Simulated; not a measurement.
# Pr2O2I2, PBE0: a self-consistent calculation at fixed positions

Program: an electronic-structure code (development build), plane waves with its own PAW datasets. The cell is a known structure type with other elements put in, at an estimated volume. It was generated, and needn't be a real material.

## Input

Lengths are in Å, energies in eV and positions fractional. Keys for the starting density, mixing and convergence are left out.

```yaml
crystal:
  lattice:
    - [3.94753169, 0.0, 0.0]
    - [0.0, 3.94753169, 0.0]
    - [0.0, 0.0, 9.08139993]
  atoms:
    - { symbol: Pr, position: [0.0, 0.5, 0.12], spin: 2.0 }
    - { symbol: Pr, position: [0.5, 0.0, 0.88], spin: 2.0 }
    - { symbol: O, position: [0.0, 0.0, 0.0] }
    - { symbol: O, position: [0.5, 0.5, 0.0] }
    - { symbol: I, position: [0.0, 0.5, 0.675] }
    - { symbol: I, position: [0.5, 0.0, 0.325] }
kpoints:
  mp_grid: { grid: [5, 5, 2], shift: [0, 0, 0] }
magnetization:
  spin_polarized: true
scf:
  occupations: { method: fermi_dirac }
hamiltonian:
  pseudopotentials: { kind: paw }
  xc: pbe0
basis:
  ecutwfc: 420
```

## Result

- Free energy: -30052.7828 eV per cell, -5008.7971 eV per atom (its zero depends on the PAW datasets)
- Energy extrapolated to zero smearing: -30052.7828 eV per cell
- Valence electrons: 72
- k-points at the start of the run: 12
- Spin: collinear
- Total spin moment of the cell: about 4.0 μB

Electrons near each atom are the smooth valence density's integral over a sphere (radii in Å: Pr 1.40, O 0.95, I 1.40). The spheres may overlap, only waves up to 11 Å⁻¹ are summed, and the values aren't ionic charges. The spin moments are the program's own, from other spheres that don't overlap.

| Atom | Electrons | Spin moment, μB |
|---|---|---|
| Pr 1 | 10.58 | 1.88 |
| Pr 2 | 10.58 | 1.88 |
| O 3 | 5.84 | -0.02 |
| O 4 | 5.84 | -0.02 |
| I 5 | 15.18 | -0.01 |
| I 6 | 15.18 | -0.01 |

Long-wave Fourier components of the smooth valence density, as its integral over the cell times exp(-iG·r), in electrons:

| h k l | d, Å | Re | Im |
|---|---|---|---|
| 0 0 1 | 9.081 | 14.1 | 0.00 |
| 0 0 2 | 4.541 | -3.70 | 0.00 |
| 0 1 1 | 3.620 | 0.00 | -11.3 |
| 0 1 -1 | 3.620 | 0.00 | 11.3 |
| 1 0 1 | 3.620 | 0.00 | 11.3 |
| 1 0 -1 | 3.620 | 0.00 | -11.3 |
| 0 0 3 | 3.027 | 22.0 | 0.00 |
| 0 1 2 | 2.979 | 0.00 | 27.4 |
| 0 1 -2 | 2.979 | 0.00 | -27.4 |
| 1 0 2 | 2.979 | 0.00 | -27.4 |
| 1 0 -2 | 2.979 | 0.00 | 27.4 |
| 1 1 0 | 2.791 | -20.3 | 0.00 |
| 1 -1 0 | 2.791 | -20.3 | 0.00 |
| 1 1 1 | 2.668 | 9.75 | 0.00 |

This state isn't known to be the ground state. A hybrid can settle in a wrong state on a partly filled d or f shell, so these values are doubtful.
